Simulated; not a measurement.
# Ge4Pd4Br2, PBE: a self-consistent calculation at fixed positions

Program: an electronic-structure code (development build), plane waves with its own PAW datasets. The cell is a known structure type with other elements put in, at an estimated volume. It was generated, and needn't be a real material.

## Input

Lengths are in Å, energies in eV and positions fractional. Keys for the starting density, mixing and convergence are left out.

```yaml
crystal:
  lattice:
    - [7.302565, 0.0, 0.0]
    - [0.0, 7.302565, 0.0]
    - [0.0, 0.0, 3.475227]
  atoms:
    - { symbol: Ge, position: [0.1744, 0.6744, 0.5] }
    - { symbol: Ge, position: [0.3256, 0.1744, 0.5] }
    - { symbol: Ge, position: [0.8256, 0.3256, 0.5] }
    - { symbol: Ge, position: [0.6744, 0.8256, 0.5] }
    - { symbol: Pd, position: [0.3763, 0.8763, 0.0] }
    - { symbol: Pd, position: [0.1237, 0.3763, 0.0] }
    - { symbol: Pd, position: [0.6237, 0.1237, 0.0] }
    - { symbol: Pd, position: [0.8763, 0.6237, 0.0] }
    - { symbol: Br, position: [0.0, 0.0, 0.0] }
    - { symbol: Br, position: [0.5, 0.5, 0.0] }
kpoints:
  mp_grid: { grid: [3, 3, 5], shift: [0.5, 0.5, 0.0] }
magnetization:
  spin_polarized: false
scf:
  occupations: { method: fermi_dirac, width: 0.0337 }
  lower_state_search: "off"
hamiltonian:
  pseudopotentials: { kind: paw }
  xc: pbe
basis:
  ecutwfc: 420
```

## Result

- Free energy: -50638.1358 eV per cell, -5063.8136 eV per atom (its zero depends on the PAW datasets)
- Energy extrapolated to zero smearing: -50638.1275 eV per cell
- Valence electrons: 142
- k-points at the start of the run: 9
- Spin: not polarised

Electrons near each atom are the smooth valence density's integral over a sphere (radii in Å: Ge 1.40, Pd 1.40, Br 1.40). The spheres may overlap, only waves up to 11 Å⁻¹ are summed, and the values aren't ionic charges.

| Atom | Electrons |
|---|---|
| Ge 1 | 12.63 |
| Ge 2 | 12.63 |
| Ge 3 | 12.63 |
| Ge 4 | 12.63 |
| Pd 5 | 17.29 |
| Pd 6 | 17.29 |
| Pd 7 | 17.29 |
| Pd 8 | 17.29 |
| Br 9 | 6.11 |
| Br 10 | 6.11 |

Long-wave Fourier components of the smooth valence density, as its integral over the cell times exp(-iG·r), in electrons:

| h k l | d, Å | Re | Im |
|---|---|---|---|
| 1 1 0 | 5.164 | -31.1 | 0.00 |
| 1 -1 0 | 5.164 | -31.1 | 0.00 |
| 0 2 0 | 3.651 | -16.1 | 0.00 |
| 2 0 0 | 3.651 | -16.1 | 0.00 |
| 0 0 1 | 3.475 | 17.4 | 0.00 |
| 1 2 0 | 3.266 | 5.76 | 0.00 |
| 1 -2 0 | 3.266 | -5.76 | 0.00 |
| 2 1 0 | 3.266 | -5.76 | 0.00 |
| 2 -1 0 | 3.266 | 5.76 | 0.00 |
| 1 1 1 | 2.883 | -9.87 | 0.00 |
| 1 1 -1 | 2.883 | -9.87 | 0.00 |
| 1 -1 1 | 2.883 | -9.87 | 0.00 |
| 1 -1 -1 | 2.883 | -9.87 | 0.00 |
| 2 2 0 | 2.582 | 16.2 | 0.00 |

This state isn't known to be the ground state.
